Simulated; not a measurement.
# Pd5Sr, PBEsol: a self-consistent calculation at fixed positions

Program: an electronic-structure code (development build), plane waves with its own PAW datasets. The cell matches entry 1538074 of the Crystallography Open Database, at 0.987 times its volume per atom.

## Input

Lengths are in Å, energies in eV and positions fractional. Keys for the starting density, mixing and convergence are left out.

```yaml
crystal:
  lattice:
    - [5.36016435, 0.0, 0.0]
    - [-2.68008218, 4.64203377, 0.0]
    - [0.0, 0.0, 4.37336835]
  atoms:
    - { symbol: Pd, position: [0.3333, 0.6667, 0.0] }
    - { symbol: Pd, position: [0.6666, 0.3333, 0.0] }
    - { symbol: Pd, position: [0.5, 0.0, 0.5] }
    - { symbol: Pd, position: [0.5, 0.5, 0.5] }
    - { symbol: Pd, position: [0.0, 0.5, 0.5] }
    - { symbol: Sr, position: [0.0, 0.0, 0.0] }
kpoints:
  mp_grid: { grid: [4, 4, 4], shift: [0.0, 0.0, 0.0] }
magnetization:
  spin_polarized: false
scf:
  occupations: { method: fermi_dirac }
  lower_state_search: "off"
hamiltonian:
  pseudopotentials: { kind: paw }
  xc: pbesol
basis:
  ecutwfc: 420
```

## Result

- Free energy: -38027.5610 eV per cell, -6337.9268 eV per atom (its zero depends on the PAW datasets)
- Energy extrapolated to zero smearing: -38027.4879 eV per cell
- Valence electrons: 100
- k-points at the start of the run: 21
- Spin: not polarised

Electrons near each atom are the smooth valence density's integral over a sphere (radii in Å: Pd 1.40, Sr 1.40). The spheres may overlap, only waves up to 11 Å⁻¹ are summed, and the values aren't ionic charges.

| Atom | Electrons |
|---|---|
| Pd 1 | 17.35 |
| Pd 2 | 17.35 |
| Pd 3 | 17.38 |
| Pd 4 | 17.38 |
| Pd 5 | 17.38 |
| Sr 6 | 8.09 |

Long-wave Fourier components of the smooth valence density, as its integral over the cell times exp(-iG·r), in electrons:

| h k l | d, Å | Re | Im |
|---|---|---|---|
| 1 0 0 | 4.642 | -22.8 | 0.00 |
| 1 -1 0 | 4.642 | -22.8 | 0.00 |
| 0 1 0 | 4.642 | -22.8 | 0.00 |
| 0 0 1 | 4.373 | -7.83 | 0.00 |
| 1 0 1 | 3.183 | 4.92 | 0.00 |
| 1 0 -1 | 3.183 | 4.92 | 0.00 |
| 1 -1 1 | 3.183 | 4.92 | 0.00 |
| 1 -1 -1 | 3.183 | 4.92 | 0.00 |
| 0 1 1 | 3.183 | 4.93 | 0.00 |
| 0 1 -1 | 3.183 | 4.93 | 0.00 |
| 2 -1 0 | 2.680 | 14.4 | 0.01 |
| 1 1 0 | 2.680 | 14.4 | 0.01 |
| 1 -2 0 | 2.680 | 14.4 | 0.01 |
| 2 0 0 | 2.321 | 21.2 | -0.01 |

This state isn't known to be the ground state.
